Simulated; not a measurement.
# Ba2TmO6Re, a composed functional: a self-consistent calculation at fixed positions

Program: an electronic-structure code (development build), plane waves with its own PAW datasets. The cell is a known structure type with other elements put in, at an estimated volume. It was generated, and needn't be a real material.

## Input

Lengths are in Å, energies in eV and positions fractional. Keys for the starting density, mixing and convergence are left out.

```yaml
crystal:
  lattice:
    - [0.0, 4.107329, 4.107329]
    - [4.107329, 0.0, 4.107329]
    - [4.107329, 4.107329, 0.0]
  atoms:
    - { symbol: Ba, position: [0.25, 0.25, 0.25] }
    - { symbol: Ba, position: [0.75, 0.75, 0.75] }
    - { symbol: Tm, position: [0.5, 0.5, 0.5] }
    - { symbol: O, position: [0.75, 0.25, 0.25] }
    - { symbol: O, position: [0.25, 0.75, 0.25] }
    - { symbol: O, position: [0.25, 0.75, 0.75] }
    - { symbol: O, position: [0.75, 0.25, 0.75] }
    - { symbol: O, position: [0.25, 0.25, 0.75] }
    - { symbol: O, position: [0.75, 0.75, 0.25] }
    - { symbol: Re, position: [0.0, 0.0, 0.0] }
kpoints:
  mp_grid: { grid: [4, 4, 4], shift: [0.0, 0.0, 0.0] }
magnetization:
  spin_polarized: false
scf:
  occupations: { method: cold, width: 0.067 }
  lower_state_search: "off"
hamiltonian:
  pseudopotentials: { kind: paw }
  xc: { exchange: { slater: 0.66, b88: 0.34 }, correlation: pbesol }
basis:
  ecutwfc: 420
```

## Result

- Free energy: -38371.9346 eV per cell, -3837.1935 eV per atom (its zero depends on the PAW datasets)
- Energy extrapolated to zero smearing: -38371.9524 eV per cell
- Valence electrons: 94
- k-points at the start of the run: 8
- Spin: not polarised

Electrons near each atom are the smooth valence density's integral over a sphere (radii in Å: Ba 1.40, Tm 1.40, O 0.95, Re 1.40). The spheres may overlap, only waves up to 11 Å⁻¹ are summed, and the values aren't ionic charges.

| Atom | Electrons |
|---|---|
| Ba 1 | 7.37 |
| Ba 2 | 7.37 |
| Tm 3 | 21.90 |
| O 4 | 5.66 |
| O 5 | 5.66 |
| O 6 | 5.66 |
| O 7 | 5.66 |
| O 8 | 5.66 |
| O 9 | 5.66 |
| Re 10 | 13.84 |

Long-wave Fourier components of the smooth valence density, as its integral over the cell times exp(-iG·r), in electrons:

| h k l | d, Å | Re | Im |
|---|---|---|---|
| 0 0 1 | 4.743 | -7.95 | 0.00 |
| 0 1 0 | 4.743 | -7.95 | 0.00 |
| 1 0 0 | 4.743 | -7.95 | 0.00 |
| 1 1 1 | 4.743 | -7.95 | 0.00 |
| 0 1 1 | 4.107 | 28.3 | 0.00 |
| 1 0 1 | 4.107 | 28.3 | 0.00 |
| 1 1 0 | 4.107 | 28.3 | 0.00 |
| 1 2 1 | 2.904 | 20.9 | 0.00 |
| 2 1 1 | 2.904 | 20.9 | 0.00 |
| 0 1 -1 | 2.904 | 20.9 | 0.00 |
| 1 0 -1 | 2.904 | 20.9 | 0.00 |
| 1 1 2 | 2.904 | 20.9 | 0.00 |
| 1 -1 0 | 2.904 | 20.9 | 0.00 |
| 0 1 2 | 2.477 | -7.46 | 0.00 |

This state isn't known to be the ground state.
